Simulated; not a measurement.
# Ni2Te2, r2SCAN +U: a self-consistent calculation at fixed positions

Program: an electronic-structure code (development build), plane waves with its own PAW datasets. The cell is a known structure type with other elements put in, at an estimated volume. It was generated, and needn't be a real material.

## Input

Lengths are in Å, energies in eV and positions fractional. Keys for the starting density, mixing and convergence are left out.

```yaml
crystal:
  lattice:
    - [5.64451512, 2.82225756, 2.82225756]
    - [2.82225756, 5.64451512, 2.82225756]
    - [2.82225756, 2.82225756, 5.64451512]
  atoms:
    - { symbol: Ni, position: [0.0, 0.0, 0.0], spin: 2.0 }
    - { symbol: Ni, position: [0.5, 0.5, 0.5], spin: -2.0 }
    - { symbol: Te, position: [0.25, 0.25, 0.25] }
    - { symbol: Te, position: [0.75, 0.75, 0.75] }
kpoints:
  mp_grid: { grid: [5, 5, 5], shift: [0.0, 0.0, 0.0] }
magnetization:
  spin_polarized: true
scf:
  occupations: { method: fermi_dirac, width: 0.0178 }
hamiltonian:
  pseudopotentials: { kind: paw }
  xc: r2scan
  hubbard:
    projectors: all-electron-ortho-atomic
    sites: [{ species: Ni, l: d, u_eff: 3.26 }]
basis:
  ecutwfc: 500
```

## Result

- Free energy: -25678.3336 eV per cell, -6419.5834 eV per atom (its zero depends on the PAW datasets)
- Energy extrapolated to zero smearing: -25678.3332 eV per cell
- Valence electrons: 68
- k-points at the start of the run: 19
- Spin: collinear
- Total spin moment of the cell: about 0.0 μB

Electrons near each atom are the smooth valence density's integral over a sphere (radii in Å: Ni 1.38, Te 1.40). The spheres may overlap, only waves up to 11 Å⁻¹ are summed, and the values aren't ionic charges. The spin moments are the program's own, from other spheres that don't overlap.

| Atom | Electrons | Spin moment, μB |
|---|---|---|
| Ni 1 | 17.00 | 1.37 |
| Ni 2 | 17.00 | -1.37 |
| Te 3 | 14.19 | 0.00 |
| Te 4 | 14.19 | 0.00 |

Long-wave Fourier components of the smooth valence density, as the integral over the cell of the density times exp(-iG·r), in electrons:

| h k l | d, Å | Re | Im |
|---|---|---|---|
| 0 1 1 | 3.259 | 7.86 | 0.00 |
| 1 0 1 | 3.259 | 7.86 | 0.00 |
| 1 1 0 | 3.259 | 7.86 | 0.00 |
| 2 2 2 | 3.259 | 7.87 | 0.00 |
| 1 1 2 | 2.822 | 43.9 | 0.00 |
| 1 2 1 | 2.822 | 43.9 | 0.00 |
| 2 1 1 | 2.822 | 43.9 | 0.00 |
| 0 1 -1 | 1.996 | 32.8 | 0.00 |
| 1 0 -1 | 1.996 | 32.8 | 0.00 |
| 1 -1 0 | 1.996 | 32.8 | 0.00 |
| 2 3 3 | 1.996 | 32.8 | 0.00 |
| 3 2 3 | 1.996 | 32.8 | 0.00 |
| 3 3 2 | 1.996 | 32.8 | 0.00 |
| 1 3 2 | 1.702 | 8.75 | 0.00 |

This state isn't known to be the ground state.
